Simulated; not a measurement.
# Li18Hg6, a composed functional: a self-consistent calculation at fixed positions

Program: an electronic-structure code (development build), plane waves with its own PAW datasets. The cell is a slab in vacuum. It was generated, and needn't be a real material.

## Input

Lengths are in Å, energies in eV and positions fractional. Keys for the starting density, mixing and convergence are left out.

```yaml
crystal:
  lattice:
    - [4.653629, 0.0, 0.0]
    - [2.204216, -3.95633, 0.0]
    - [0.0, 0.0, 38.27492836]
  atoms:
    - { symbol: Li, position: [0.375983, 0.375963, 0.25104028] }
    - { symbol: Li, position: [0.760221, 0.657909, 0.34750441] }
    - { symbol: Li, position: [0.983054, 0.149684, 0.44789735] }
    - { symbol: Li, position: [0.434325, 0.370572, 0.53957877] }
    - { symbol: Li, position: [0.64259, 0.671898, 0.63574187] }
    - { symbol: Li, position: [0.990446, 0.079482, 0.73561385] }
    - { symbol: Li, position: [0.085471, 0.047102, 0.30414864] }
    - { symbol: Li, position: [0.345274, 0.405481, 0.38753341] }
    - { symbol: Li, position: [0.701626, 0.701879, 0.48945647] }
    - { symbol: Li, position: [0.093537, 0.006467, 0.58686335] }
    - { symbol: Li, position: [0.309309, 0.444168, 0.68208199] }
    - { symbol: Li, position: [0.661606, 0.708942, 0.77792251] }
    - { symbol: Hg, position: [0.051064, 0.99564, 0.22207749] }
    - { symbol: Hg, position: [0.410202, 0.346576, 0.31831995] }
    - { symbol: Hg, position: [0.722055, 0.713171, 0.42187146] }
    - { symbol: Hg, position: [0.075417, 0.993116, 0.52365566] }
    - { symbol: Hg, position: [0.275918, 0.374802, 0.61642041] }
    - { symbol: Hg, position: [0.623311, 0.728703, 0.71054365] }
    - { symbol: Li, position: [0.656224, 0.735079, 0.26486658] }
    - { symbol: Li, position: [0.008642, 0.083585, 0.37988625] }
    - { symbol: Li, position: [0.328688, 0.447586, 0.46253615] }
    - { symbol: Li, position: [0.670055, 0.713289, 0.55867683] }
    - { symbol: Li, position: [0.964028, 0.125028, 0.65889554] }
    - { symbol: Li, position: [0.255596, 0.439745, 0.75489305] }
kpoints:
  mp_grid: { grid: [5, 5, 1], shift: [0.5, 0.0, 0.0] }
magnetization:
  spin_polarized: false
scf:
  occupations: { method: fermi_dirac }
  lower_state_search: "off"
hamiltonian:
  pseudopotentials: { kind: paw }
  xc: { exchange: b88, correlation: lyp }
efield:
  axis: 3
  dipole_correction: true
  amplitude: -0.081
basis:
  ecutwfc: 420
```

## Result

- Free energy: -86739.3603 eV per cell, -3614.1400 eV per atom (its zero depends on the PAW datasets)
- Energy extrapolated to zero smearing: -86739.1943 eV per cell
- Valence electrons: 174
- k-points at the start of the run: 13
- Spin: not polarised

Electrons near each atom are the smooth valence density's integral over a sphere (radii in Å: Li 1.40, Hg 1.40). The spheres may overlap, only waves up to 11 Å⁻¹ are summed, and the values aren't ionic charges.

| Atom | Electrons |
|---|---|
| Li 1 | 2.71 |
| Li 2 | 2.67 |
| Li 3 | 2.81 |
| Li 4 | 2.79 |
| Li 5 | 2.76 |
| Li 6 | 2.68 |
| Li 7 | 2.72 |
| Li 8 | 2.71 |
| Li 9 | 2.75 |
| Li 10 | 2.96 |
| Li 11 | 2.80 |
| Li 12 | 2.55 |
| Hg 13 | 18.52 |
| Hg 14 | 18.67 |
| Hg 15 | 18.67 |
| Hg 16 | 18.69 |
| Hg 17 | 18.68 |
| Hg 18 | 18.66 |
| Li 19 | 2.53 |
| Li 20 | 2.60 |
| Li 21 | 2.59 |
| Li 22 | 2.65 |
| Li 23 | 2.62 |
| Li 24 | 2.57 |

Long-wave Fourier components of the smooth valence density, as its integral over the cell times exp(-iG·r), in electrons:

| h k l | d, Å | Re | Im |
|---|---|---|---|
| 0 0 1 | 38.275 | -90.7 | -8.86 |
| 0 0 2 | 19.137 | -23.4 | -8.83 |
| 0 0 3 | 12.758 | 20.7 | 10.0 |
| 0 0 4 | 9.569 | 18.2 | 10.6 |
| 0 0 5 | 7.655 | -3.28 | -2.88 |
| 0 0 6 | 6.379 | -12.7 | -14.9 |
| 0 0 7 | 5.468 | 2.19 | -3.64 |
| 0 0 8 | 4.784 | -4.55 | 12.4 |
| 0 0 9 | 4.253 | 3.83 | 33.7 |
| 1 0 0 | 4.065 | -0.51 | -9.74 |
| 1 0 1 | 4.043 | -3.45 | -5.99 |
| 1 0 -1 | 4.043 | 5.00 | 15.1 |
| 1 0 2 | 3.977 | -5.12 | -9.10 |
| 1 0 -2 | 3.977 | 33.1 | 13.0 |

This state isn't known to be the ground state.
